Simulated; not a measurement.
# OsScSr2O6, PBE: a self-consistent calculation at fixed positions

Program: an electronic-structure code (development build), plane waves with its own PAW datasets. The cell is a known structure type with other elements put in, at an estimated volume. It was generated, and needn't be a real material.

## Input

Lengths are in Å, energies in eV and positions fractional. Keys for the starting density, mixing and convergence are left out.

```yaml
crystal:
  lattice:
    - [0.0, 4.0556604, 4.0556604]
    - [4.0556604, 0.0, 4.0556604]
    - [4.0556604, 4.0556604, 0.0]
  atoms:
    - { symbol: Os, position: [0.0, 0.0, 0.0], spin: 3.0 }
    - { symbol: Sc, position: [0.5, 0.5, 0.5] }
    - { symbol: Sr, position: [0.25, 0.25, 0.25] }
    - { symbol: Sr, position: [0.75, 0.75, 0.75] }
    - { symbol: O, position: [0.761363106, 0.238636894, 0.238636894] }
    - { symbol: O, position: [0.238636894, 0.761363106, 0.761363106] }
    - { symbol: O, position: [0.238636894, 0.761363106, 0.238636894] }
    - { symbol: O, position: [0.761363106, 0.238636894, 0.761363106] }
    - { symbol: O, position: [0.238636894, 0.238636894, 0.761363106] }
    - { symbol: O, position: [0.761363106, 0.761363106, 0.238636894] }
kpoints:
  mp_grid: { grid: [4, 4, 4], shift: [0.0, 0.0, 0.0] }
magnetization:
  spin_polarized: true
scf:
  occupations: { method: gaussian, width: 0.0771 }
hamiltonian:
  pseudopotentials: { kind: paw }
  xc: pbe
basis:
  ecutwfc: 420
```

## Result

- Free energy: -24023.3268 eV per cell, -2402.3327 eV per atom (its zero depends on the PAW datasets)
- Energy extrapolated to zero smearing: -24023.3258 eV per cell
- Valence electrons: 83
- k-points at the start of the run: 8
- Spin: collinear
- Total spin moment of the cell: about 2.6 μB

Electrons near each atom are the smooth valence density's integral over a sphere (radii in Å: Os 1.40, Sc 1.40, Sr 1.40, O 0.95). The spheres may overlap, only waves up to 11 Å⁻¹ are summed, and the values aren't ionic charges. The spin moments are the program's own, from other spheres that don't overlap.

| Atom | Electrons | Spin moment, μB |
|---|---|---|
| Os 1 | 15.76 | 1.11 |
| Sc 2 | 10.00 | 0.01 |
| Sr 3 | 7.99 | 0.01 |
| Sr 4 | 7.99 | 0.01 |
| O 5 | 5.73 | 0.10 |
| O 6 | 5.73 | 0.10 |
| O 7 | 5.73 | 0.10 |
| O 8 | 5.73 | 0.10 |
| O 9 | 5.73 | 0.10 |
| O 10 | 5.73 | 0.10 |

Long-wave Fourier components of the smooth valence density, as the integral over the cell of the density times exp(-iG·r), in electrons:

| h k l | d, Å | Re | Im |
|---|---|---|---|
| 0 0 1 | 4.683 | 6.11 | 0.00 |
| 0 1 0 | 4.683 | 6.11 | 0.00 |
| 1 0 0 | 4.683 | 6.11 | 0.00 |
| 1 1 1 | 4.683 | 6.11 | 0.00 |
| 0 1 1 | 4.056 | 17.1 | 0.00 |
| 1 0 1 | 4.056 | 17.1 | 0.00 |
| 1 1 0 | 4.056 | 17.1 | 0.00 |
| 0 1 -1 | 2.868 | 14.6 | 0.00 |
| 1 0 -1 | 2.868 | 14.6 | 0.00 |
| 1 1 2 | 2.868 | 14.6 | 0.00 |
| 1 2 1 | 2.868 | 14.6 | 0.00 |
| 1 -1 0 | 2.868 | 14.6 | 0.00 |
| 2 1 1 | 2.868 | 14.6 | 0.00 |
| 0 1 2 | 2.446 | 1.29 | 0.00 |

This state isn't known to be the ground state.
